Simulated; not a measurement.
# Ba2Te8Al4, r2SCAN: a self-consistent calculation at fixed positions

Program: an electronic-structure code (development build), plane waves with its own PAW datasets. The cell is a slab in vacuum. It was generated, and needn't be a real material.

## Input

Lengths are in Å, energies in eV and positions fractional. Keys for the starting density, mixing and convergence are left out.

```yaml
crystal:
  lattice:
    - [6.910511, 0.0, 0.0]
    - [-0.055164, 8.748888, 0.0]
    - [0.0, 0.0, 24.30965511]
  atoms:
    - { symbol: Ba, position: [0.997292, 0.234915, 0.52785336] }
    - { symbol: Ba, position: [0.006464, 0.724836, 0.35531605] }
    - { symbol: Te, position: [0.754033, 0.902401, 0.46736969] }
    - { symbol: Te, position: [0.7367, 0.416852, 0.41766206] }
    - { symbol: Te, position: [0.784449, 0.573913, 0.58254299] }
    - { symbol: Te, position: [0.804177, 0.085748, 0.65034469] }
    - { symbol: Te, position: [0.24191, 0.890257, 0.59793222] }
    - { symbol: Te, position: [0.272344, 0.424812, 0.64883223] }
    - { symbol: Te, position: [0.272813, 0.565013, 0.47783716] }
    - { symbol: Te, position: [0.241972, 0.092683, 0.40409522] }
    - { symbol: Al, position: [0.007494, 0.738721, 0.53336929] }
    - { symbol: Al, position: [0.002212, 0.242774, 0.35111296] }
    - { symbol: Al, position: [0.494874, 0.754984, 0.52424714] }
    - { symbol: Al, position: [0.498171, 0.249053, 0.34965531] }
kpoints:
  mp_grid: { grid: [3, 2, 1], shift: [0.5, 0.5, 0.0] }
magnetization:
  spin_polarized: false
scf:
  occupations: { method: gaussian, width: 0.0444 }
  lower_state_search: "off"
hamiltonian:
  pseudopotentials: { kind: paw }
  xc: r2scan
efield:
  axis: 3
  dipole_correction: true
basis:
  ecutwfc: 500
```

## Result

- Free energy: -70051.7339 eV per cell, -5003.6953 eV per atom (its zero depends on the PAW datasets)
- Energy extrapolated to zero smearing: -70051.7272 eV per cell
- Valence electrons: 160
- k-points at the start of the run: 3
- Spin: not polarised

Electrons near each atom are the smooth valence density's integral over a sphere (radii in Å: Ba 1.40, Te 1.40, Al 1.40). The spheres may overlap, only waves up to 11 Å⁻¹ are summed, and the values aren't ionic charges.

| Atom | Electrons |
|---|---|
| Ba 1 | 7.30 |
| Ba 2 | 7.27 |
| Te 3 | 14.19 |
| Te 4 | 14.12 |
| Te 5 | 14.17 |
| Te 6 | 13.85 |
| Te 7 | 14.08 |
| Te 8 | 13.81 |
| Te 9 | 14.21 |
| Te 10 | 14.27 |
| Al 11 | 2.11 |
| Al 12 | 1.82 |
| Al 13 | 1.95 |
| Al 14 | 1.77 |

Long-wave Fourier components of the smooth valence density, as its integral over the cell times exp(-iG·r), in electrons:

| h k l | d, Å | Re | Im |
|---|---|---|---|
| 0 0 1 | 24.310 | -128 | 10.8 |
| 0 0 2 | 12.155 | 55.7 | -10.2 |
| 0 1 0 | 8.749 | -4.84 | -0.03 |
| 0 1 1 | 8.232 | 5.07 | -5.12 |
| 0 1 -1 | 8.232 | 5.35 | -4.19 |
| 0 0 3 | 8.103 | 10.1 | -3.76 |
| 0 1 2 | 7.101 | -0.74 | 15.1 |
| 0 1 -2 | 7.101 | -11.3 | 12.4 |
| 1 0 0 | 6.910 | 19.7 | -1.16 |
| 1 0 1 | 6.647 | -13.4 | -0.21 |
| 1 0 -1 | 6.647 | -16.2 | -0.57 |
| 0 0 4 | 6.077 | -36.5 | 21.1 |
| 1 0 2 | 6.007 | 1.60 | 1.64 |
| 1 0 -2 | 6.007 | 6.53 | 6.15 |

This state isn't known to be the ground state.
